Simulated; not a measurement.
# Ga4ErV2, PBE: a self-consistent calculation at fixed positions

Program: an electronic-structure code (development build), plane waves with its own PAW datasets. The cell is strained, with displaced atoms. It was generated, and needn't be a real material.

## Input

Lengths are in Å, energies in eV and positions fractional. Keys for the starting density, mixing and convergence are left out.

```yaml
crystal:
  lattice:
    - [-0.083505, 0.003426, 5.302009]
    - [3.406523, -3.393221, 2.596351]
    - [3.388554, 3.291746, -2.70135]
  atoms:
    - { symbol: Ga, position: [0.319343, 0.957367, 0.537571] }
    - { symbol: Ga, position: [0.317617, 0.425355, 0.032333] }
    - { symbol: Ga, position: [0.67497, 0.014557, 0.358515] }
    - { symbol: Ga, position: [0.682451, 0.605682, 0.992795] }
    - { symbol: Er, position: [0.026801, 0.96182, 0.996295] }
    - { symbol: V, position: [0.745735, 0.504854, 0.493849] }
    - { symbol: V, position: [0.243895, 0.469087, 0.459559] }
kpoints:
  mp_grid: { grid: [4, 4, 4], shift: [0.5, 0.5, 0.0] }
magnetization:
  spin_polarized: false
scf:
  occupations: { method: fermi_dirac }
  lower_state_search: "off"
hamiltonian:
  pseudopotentials: { kind: paw }
  xc: pbe
basis:
  ecutwfc: 420
```

## Result

- Free energy: -33044.1420 eV per cell, -4720.5917 eV per atom (its zero depends on the PAW datasets)
- Energy extrapolated to zero smearing: -33043.8030 eV per cell
- Valence electrons: 100
- k-points at the start of the run: 32
- Spin: not polarised

Electrons near each atom are the smooth valence density's integral over a sphere (radii in Å: Ga 1.40, Er 1.40, V 1.40). The spheres may overlap, only waves up to 11 Å⁻¹ are summed, and the values aren't ionic charges.

| Atom | Electrons |
|---|---|
| Ga 1 | 12.24 |
| Ga 2 | 12.35 |
| Ga 3 | 12.24 |
| Ga 4 | 12.21 |
| Er 5 | 20.20 |
| V 6 | 12.16 |
| V 7 | 12.16 |

Long-wave Fourier components of the smooth valence density, as its integral over the cell times exp(-iG·r), in electrons:

| h k l | d, Å | Re | Im |
|---|---|---|---|
| 0 1 0 | 4.838 | -0.51 | 6.36 |
| 0 0 1 | 4.694 | 1.24 | -10.4 |
| 1 0 -1 | 4.243 | 10.8 | -3.37 |
| 1 0 0 | 4.155 | -0.76 | -3.09 |
| 1 1 -1 | 4.152 | 6.13 | 2.27 |
| 1 1 0 | 4.116 | 6.23 | 0.65 |
| 0 1 1 | 3.395 | -1.35 | 3.95 |
| 0 1 -1 | 3.343 | 4.45 | 5.82 |
| 1 -1 -1 | 2.686 | 22.9 | -3.18 |
| 1 -1 0 | 2.651 | 17.9 | -3.30 |
| 2 1 -1 | 2.650 | 31.4 | -5.31 |
| 1 0 -2 | 2.636 | 15.4 | -8.65 |
| 1 2 0 | 2.621 | 25.0 | 2.29 |
| 1 2 -1 | 2.618 | 15.6 | 3.23 |

This state isn't known to be the ground state.
